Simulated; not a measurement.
# Ni4O4Cl4H4, PBE +U: a self-consistent calculation at fixed positions

Program: an electronic-structure code (development build), plane waves with its own PAW datasets. The cell is a known structure type with other elements put in, at an estimated volume. It was generated, and needn't be a real material.

## Input

Lengths are in Å, energies in eV and positions fractional. Keys for the starting density, mixing and convergence are left out.

```yaml
crystal:
  lattice:
    - [1.70750232, 2.95748076, 0.0]
    - [-1.70750232, 2.95748076, 9.53318105]
    - [3.41500465, 0.0, 9.53318105]
  atoms:
    - { symbol: Ni, position: [0.496045, 0.170655, 0.837255], spin: 2.0 }
    - { symbol: Ni, position: [0.996045, 0.670655, 0.337255], spin: 2.0 }
    - { symbol: Ni, position: [0.245995, 0.087305, 0.420605], spin: -2.0 }
    - { symbol: Ni, position: [0.745995, 0.587305, 0.920605], spin: -2.0 }
    - { symbol: O, position: [0.4554, 0.5446, 0.5446] }
    - { symbol: O, position: [0.9554, 0.0446, 0.0446] }
    - { symbol: O, position: [0.2054, 0.7946, 0.7946] }
    - { symbol: O, position: [0.7054, 0.2946, 0.2946] }
    - { symbol: Cl, position: [0.32835, 0.33835, 0.00495] }
    - { symbol: Cl, position: [0.82835, 0.83835, 0.50495] }
    - { symbol: Cl, position: [0.0783, 0.255, 0.5883] }
    - { symbol: Cl, position: [0.5783, 0.755, 0.0883] }
    - { symbol: H, position: [0.41, 0.59, 0.59] }
    - { symbol: H, position: [0.91, 0.09, 0.09] }
    - { symbol: H, position: [0.16, 0.84, 0.84] }
    - { symbol: H, position: [0.66, 0.34, 0.34] }
kpoints:
  mp_grid: { grid: [5, 3, 3], shift: [0.5, 0.0, 0.0] }
magnetization:
  spin_polarized: true
scf:
  occupations: { method: methfessel_paxton, width: 0.031 }
hamiltonian:
  pseudopotentials: { kind: paw }
  xc: pbe
  hubbard:
    projectors: all-electron-ortho-atomic
    sites: [{ species: Ni, l: d, u_eff: 3.98 }]
basis:
  ecutwfc: 420
```

## Result

- Free energy: -30007.2425 eV per cell, -1875.4527 eV per atom (its zero depends on the PAW datasets)
- Energy extrapolated to zero smearing: -30007.2425 eV per cell
- Valence electrons: 128
- k-points at the start of the run: 23
- Spin: collinear
- Total spin moment of the cell: about 0.0 μB

Electrons near each atom are the smooth valence density's integral over a sphere (radii in Å: Ni 1.38, O 0.95, Cl 1.28, H 0.66). The spheres may overlap, only waves up to 11 Å⁻¹ are summed, and the values aren't ionic charges. The spin moments are the program's own, from other spheres that don't overlap.

| Atom | Electrons | Spin moment, μB |
|---|---|---|
| Ni 1 | 17.12 | 1.66 |
| Ni 2 | 17.12 | 1.66 |
| Ni 3 | 17.12 | -1.66 |
| Ni 4 | 17.12 | -1.66 |
| O 5 | 5.94 | 0.04 |
| O 6 | 5.94 | 0.04 |
| O 7 | 5.94 | -0.04 |
| O 8 | 5.94 | -0.04 |
| Cl 9 | 6.28 | -0.12 |
| Cl 10 | 6.28 | -0.12 |
| Cl 11 | 6.28 | 0.12 |
| Cl 12 | 6.28 | 0.12 |
| H 13 | 1.36 | 0.00 |
| H 14 | 1.36 | 0.00 |
| H 15 | 1.36 | 0.00 |
| H 16 | 1.36 | 0.00 |

Long-wave Fourier components of the smooth valence density, as the integral over the cell of the density times exp(-iG·r), in electrons:

| h k l | d, Å | Re | Im |
|---|---|---|---|
| 0 2 2 | 4.767 | 61.7 | -8.20 |
| 0 1 -1 | 2.958 | -13.7 | 0.01 |
| 1 0 1 | 2.958 | -13.7 | -0.01 |
| 1 1 0 | 2.958 | -13.7 | 0.00 |
| 0 0 2 | 2.825 | 11.4 | 38.9 |
| 0 2 0 | 2.825 | -11.5 | -38.9 |
| 1 1 2 | 2.825 | -11.4 | -38.9 |
| 1 -1 0 | 2.825 | 11.5 | -38.9 |
| 1 0 -1 | 2.825 | -11.5 | 38.9 |
| 1 2 1 | 2.825 | 11.5 | 38.9 |
| 0 1 3 | 2.513 | -16.6 | -18.0 |
| 0 3 1 | 2.513 | -16.6 | -18.0 |
| 1 2 3 | 2.513 | -16.6 | -18.0 |
| 1 -2 -1 | 2.513 | -16.6 | 18.0 |

This state isn't known to be the ground state.
